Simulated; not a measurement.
# O6Cr2, PBE: a self-consistent calculation at fixed positions

Program: an electronic-structure code (development build), plane waves with its own PAW datasets. The cell is strained, with displaced atoms. It was generated, and needn't be a real material.

## Input

Lengths are in Å, energies in eV and positions fractional. Keys for the starting density, mixing and convergence are left out.

```yaml
crystal:
  lattice:
    - [2.26715131, 4.15994737, 0.02301345]
    - [2.38181463, -4.2241197, 0.0108555]
    - [-0.04061587, -0.00815977, -5.73847169]
  atoms:
    - { symbol: O, position: [0.15985279, 0.44230043, 0.75946549] }
    - { symbol: O, position: [0.42307724, 0.12915932, 0.23455124] }
    - { symbol: Cr, position: [0.9218093, 0.11938624, 0.73888882] }
    - { symbol: Cr, position: [0.07214052, 0.89839348, 0.25601592] }
    - { symbol: O, position: [0.88312621, 0.86001302, 0.99164641] }
    - { symbol: O, position: [0.88816171, 0.88765352, 0.48360343] }
    - { symbol: O, position: [0.65249444, 0.19744792, 0.75019597] }
    - { symbol: O, position: [0.19345895, 0.64061514, 0.2533102] }
kpoints:
  mp_grid: { grid: [5, 5, 3], shift: [0.5, 0.0, 0.0] }
magnetization:
  spin_polarized: false
scf:
  occupations: { method: fermi_dirac }
  lower_state_search: "off"
hamiltonian:
  pseudopotentials: { kind: paw }
  xc: pbe
basis:
  ecutwfc: 420
```

## Result

- Free energy: -10152.9473 eV per cell, -1269.1184 eV per atom (its zero depends on the PAW datasets)
- Energy extrapolated to zero smearing: -10152.9444 eV per cell
- Valence electrons: 64
- k-points at the start of the run: 38
- Spin: not polarised

Electrons near each atom are the smooth valence density's integral over a sphere (radii in Å: O 0.95, Cr 1.40). The spheres may overlap, only waves up to 11 Å⁻¹ are summed, and the values aren't ionic charges.

| Atom | Electrons |
|---|---|
| O 1 | 6.19 |
| O 2 | 5.97 |
| Cr 3 | 17.72 |
| Cr 4 | 18.06 |
| O 5 | 5.72 |
| O 6 | 5.93 |
| O 7 | 5.79 |
| O 8 | 5.64 |

Long-wave Fourier components of the smooth valence density, as its integral over the cell times exp(-iG·r), in electrons:

| h k l | d, Å | Re | Im |
|---|---|---|---|
| 0 0 1 | 5.738 | -0.46 | -0.42 |
| 1 -1 0 | 4.191 | 6.49 | 0.17 |
| 0 1 0 | 4.113 | 20.8 | 0.08 |
| 1 0 0 | 4.018 | 23.7 | -0.15 |
| 1 -1 -1 | 3.389 | 23.7 | 0.11 |
| 1 -1 1 | 3.379 | -24.7 | -2.49 |
| 0 1 -1 | 3.361 | -20.2 | 4.29 |
| 0 1 1 | 3.325 | 17.7 | -3.60 |
| 1 0 -1 | 3.313 | 13.9 | -2.28 |
| 1 0 1 | 3.270 | -16.4 | 1.52 |
| 0 0 2 | 2.869 | -26.2 | 0.68 |
| 1 -2 0 | 2.424 | 4.56 | -14.8 |
| 1 -1 -2 | 2.371 | 9.56 | -2.30 |
| 2 -1 0 | 2.366 | 9.26 | 11.6 |

This state isn't known to be the ground state.
